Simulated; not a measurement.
# Ag4As8Ce4, r2SCAN: a self-consistent calculation at fixed positions

Program: an electronic-structure code (development build), plane waves with its own PAW datasets. The cell is a slab in vacuum. It was generated, and needn't be a real material.

## Input

Lengths are in Å, energies in eV and positions fractional. Keys for the starting density, mixing and convergence are left out.

```yaml
crystal:
  lattice:
    - [3.947556, 0.0, 0.0]
    - [0.003805, -3.91284, 0.0]
    - [0.0, 0.0, 36.31902714]
  atoms:
    - { symbol: Ag, position: [0.324397, 0.84569, 0.43755067] }
    - { symbol: Ag, position: [0.414768, 0.919965, 0.71582237] }
    - { symbol: Ag, position: [0.83129, 0.339179, 0.43751866] }
    - { symbol: Ag, position: [0.919898, 0.402736, 0.71715628] }
    - { symbol: As, position: [0.340027, 0.353867, 0.48843729] }
    - { symbol: As, position: [0.411149, 0.43627, 0.76596289] }
    - { symbol: As, position: [0.818077, 0.7929, 0.39117442] }
    - { symbol: As, position: [0.912641, 0.885591, 0.66818959] }
    - { symbol: Ce, position: [0.282746, 0.313087, 0.36432296] }
    - { symbol: Ce, position: [0.383442, 0.382614, 0.6420451] }
    - { symbol: Ce, position: [0.740409, 0.744974, 0.23403711] }
    - { symbol: Ce, position: [0.833975, 0.83639, 0.5140171] }
    - { symbol: As, position: [0.268263, 0.756051, 0.29707558] }
    - { symbol: As, position: [0.386442, 0.856882, 0.57719874] }
    - { symbol: As, position: [0.774315, 0.287297, 0.29786525] }
    - { symbol: As, position: [0.878471, 0.376439, 0.57861357] }
kpoints:
  mp_grid: { grid: [5, 5, 1], shift: [0.5, 0.0, 0.0] }
magnetization:
  spin_polarized: false
scf:
  occupations: { method: fermi_dirac, width: 0.0217 }
  lower_state_search: standard
hamiltonian:
  pseudopotentials: { kind: paw }
  xc: r2scan
efield:
  axis: 3
  dipole_correction: true
  amplitude: -0.228
basis:
  ecutwfc: 500
```

## Result

- Free energy: -95699.0699 eV per cell, -5981.1919 eV per atom (its zero depends on the PAW datasets)
- Energy extrapolated to zero smearing: -95699.0511 eV per cell
- Valence electrons: 244
- k-points at the start of the run: 13
- Spin: not polarised

Electrons near each atom are the smooth valence density's integral over a sphere (radii in Å: Ag 1.40, As 1.40, Ce 1.40). The spheres may overlap, only waves up to 11 Å⁻¹ are summed, and the values aren't ionic charges.

| Atom | Electrons |
|---|---|
| Ag 1 | 18.36 |
| Ag 2 | 18.30 |
| Ag 3 | 18.38 |
| Ag 4 | 18.30 |
| As 5 | 14.36 |
| As 6 | 13.81 |
| As 7 | 14.48 |
| As 8 | 14.41 |
| Ce 9 | 9.39 |
| Ce 10 | 9.39 |
| Ce 11 | 9.29 |
| Ce 12 | 9.40 |
| As 13 | 14.11 |
| As 14 | 14.12 |
| As 15 | 14.10 |
| As 16 | 14.12 |

Long-wave Fourier components of the smooth valence density, as its integral over the cell times exp(-iG·r), in electrons:

| h k l | d, Å | Re | Im |
|---|---|---|---|
| 0 0 1 | 36.319 | -136 | 14.9 |
| 0 0 2 | 18.160 | -24.2 | 6.05 |
| 0 0 3 | 12.106 | 35.4 | -34.6 |
| 0 0 4 | 9.080 | 30.7 | 28.9 |
| 0 0 5 | 7.264 | -21.4 | -5.44 |
| 0 0 6 | 6.053 | -38.4 | 3.05 |
| 0 0 7 | 5.188 | 55.0 | -13.6 |
| 0 0 8 | 4.540 | -27.3 | 8.79 |
| 0 0 9 | 4.035 | -3.62 | 1.68 |
| 1 0 0 | 3.948 | -3.71 | 1.59 |
| 1 0 1 | 3.924 | 8.13 | -6.38 |
| 1 0 -1 | 3.924 | -14.2 | 6.25 |
| 0 1 0 | 3.913 | -12.0 | 6.27 |
| 0 1 1 | 3.890 | 11.5 | -5.91 |

This state isn't known to be the ground state.
